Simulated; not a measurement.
# O2ErRb, PBE: a self-consistent calculation at fixed positions

Program: an electronic-structure code (development build), plane waves with its own PAW datasets. The cell is strained, with displaced atoms. It was generated, and needn't be a real material.

## Input

Lengths are in Å, energies in eV and positions fractional. Keys for the starting density, mixing and convergence are left out.

```yaml
crystal:
  lattice:
    - [3.436075, 0.069537, -0.016649]
    - [-1.657816, 2.98574, 0.008387]
    - [-1.729171, 0.972203, 6.499903]
  atoms:
    - { symbol: O, position: [0.267723, 0.773786, 0.668101] }
    - { symbol: O, position: [0.76973, 0.234258, 0.326433] }
    - { symbol: Er, position: [0.49722, 0.49231, 0.497029] }
    - { symbol: Rb, position: [0.00613, 0.003876, 0.996715] }
kpoints:
  mp_grid: { grid: [6, 6, 3], shift: [0.5, 0.0, 0.5] }
magnetization:
  spin_polarized: false
scf:
  occupations: { method: fermi_dirac }
  lower_state_search: "off"
hamiltonian:
  pseudopotentials: { kind: paw }
  xc: pbe
basis:
  ecutwfc: 420
```

## Result

- Free energy: -16492.7232 eV per cell, -4123.1808 eV per atom (its zero depends on the PAW datasets)
- Energy extrapolated to zero smearing: -16492.4558 eV per cell
- Valence electrons: 43
- k-points at the start of the run: 54
- Spin: not polarised

Electrons near each atom are the smooth valence density's integral over a sphere (radii in Å: O 0.95, Er 1.40, Rb 1.40). The spheres may overlap, only waves up to 11 Å⁻¹ are summed, and the values aren't ionic charges.

| Atom | Electrons |
|---|---|
| O 1 | 5.66 |
| O 2 | 5.65 |
| Er 3 | 20.20 |
| Rb 4 | 7.52 |

Long-wave Fourier components of the smooth valence density, as its integral over the cell times exp(-iG·r), in electrons:

| h k l | d, Å | Re | Im |
|---|---|---|---|
| 0 0 1 | 6.491 | -17.9 | -0.31 |
| 0 0 2 | 3.246 | 14.5 | 0.58 |
| 1 0 0 | 2.998 | -10.3 | -0.42 |
| 0 1 0 | 2.983 | -9.14 | -0.83 |
| 1 0 -1 | 2.907 | 10.4 | 0.81 |
| 1 -1 -1 | 2.905 | -6.94 | 0.21 |
| 0 1 1 | 2.884 | 9.76 | 1.00 |
| 1 -1 0 | 2.803 | 9.06 | 0.32 |
| 1 0 1 | 2.568 | 23.4 | -0.31 |
| 0 1 -1 | 2.565 | 22.9 | -0.05 |
| 1 -1 -2 | 2.523 | 21.1 | -1.71 |
| 1 0 -2 | 2.405 | -3.17 | -0.94 |
| 0 1 2 | 2.386 | -3.59 | -0.95 |
| 1 -1 1 | 2.334 | -4.99 | -0.16 |

This state isn't known to be the ground state.
